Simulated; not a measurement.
# Au2I6Cs2, a composed functional: a self-consistent calculation at fixed positions

Program: an electronic-structure code (development build), plane waves with its own PAW datasets. The cell is strained, with displaced atoms. It was generated, and needn't be a real material.

## Input

Lengths are in Å, energies in eV and positions fractional. Keys for the starting density, mixing and convergence are left out.

```yaml
crystal:
  lattice:
    - [0.190434, 8.511736, 0.036816]
    - [8.168743, 0.190434, 0.238985]
    - [4.005168, 4.324215, -5.680627]
  atoms:
    - { symbol: Au, position: [0.007229, 0.994964, 0.004572] }
    - { symbol: Au, position: [0.503674, 0.497431, 0.999818] }
    - { symbol: I, position: [0.237878, 0.231882, 0.992771] }
    - { symbol: I, position: [0.219241, 0.766659, 0.005648] }
    - { symbol: I, position: [0.780438, 0.772427, 0.001521] }
    - { symbol: I, position: [0.785722, 0.236129, 0.984424] }
    - { symbol: I, position: [0.713461, 0.707113, 0.58484] }
    - { symbol: I, position: [0.29332, 0.294406, 0.409169] }
    - { symbol: Cs, position: [0.743934, 0.248355, 0.512161] }
    - { symbol: Cs, position: [0.24216, 0.743715, 0.496072] }
kpoints:
  mp_grid: { grid: [2, 2, 2], shift: [0, 0, 0] }
magnetization:
  spin_polarized: false
scf:
  occupations: { method: gaussian, width: 0.0445 }
hamiltonian:
  pseudopotentials: { kind: paw }
  xc:
    exchange: pbe
    correlation: pbe
    exx: { coeff: 0.261, omega: 0.152 }
basis:
  ecutwfc: 420
```

## Result

The hybrid ran on the mesh above. Its free energy and density were then corrected to a 3×3×3 mesh, by adding the change that a PBE run showed between the two meshes.

- Free energy: -82770.3435 eV per cell, -8277.0344 eV per atom (its zero depends on the PAW datasets)
- Valence electrons: 158
- k-points at the start of the run: 8
- Spin: not polarised

Electrons near each atom are the smooth valence density's integral over a sphere (radii in Å: Au 1.40, I 1.40, Cs 1.40). The spheres may overlap, only waves up to 11 Å⁻¹ are summed, and the values aren't ionic charges.

| Atom | Electrons |
|---|---|
| Au 1 | 17.88 |
| Au 2 | 18.12 |
| I 3 | 15.08 |
| I 4 | 15.16 |
| I 5 | 15.07 |
| I 6 | 15.11 |
| I 7 | 15.25 |
| I 8 | 15.28 |
| Cs 9 | 6.68 |
| Cs 10 | 6.69 |

Long-wave Fourier components of the smooth valence density, as the integral over the cell of the density times exp(-iG·r), in electrons:

| h k l | d, Å | Re | Im |
|---|---|---|---|
| 1 0 0 | 6.886 | 2.83 | -0.55 |
| 0 1 0 | 6.867 | -1.73 | 0.21 |
| 1 0 1 | 6.841 | -0.71 | -0.99 |
| 0 1 1 | 6.496 | 2.09 | -0.23 |
| 1 1 1 | 6.023 | 50.8 | 0.12 |
| 0 0 1 | 5.811 | 53.4 | 0.84 |
| 1 -1 0 | 5.756 | 50.3 | -3.71 |
| 1 1 0 | 4.287 | 17.7 | 2.11 |
| 2 0 1 | 4.252 | 16.2 | -0.02 |
| 1 -1 1 | 4.167 | 17.9 | -3.47 |
| 1 1 2 | 4.084 | 18.2 | 0.61 |
| 0 2 1 | 4.076 | 14.9 | 1.32 |
| 1 -1 -1 | 4.016 | 17.8 | -0.74 |
| 2 1 1 | 3.686 | -9.74 | 0.32 |

This state isn't known to be the ground state.
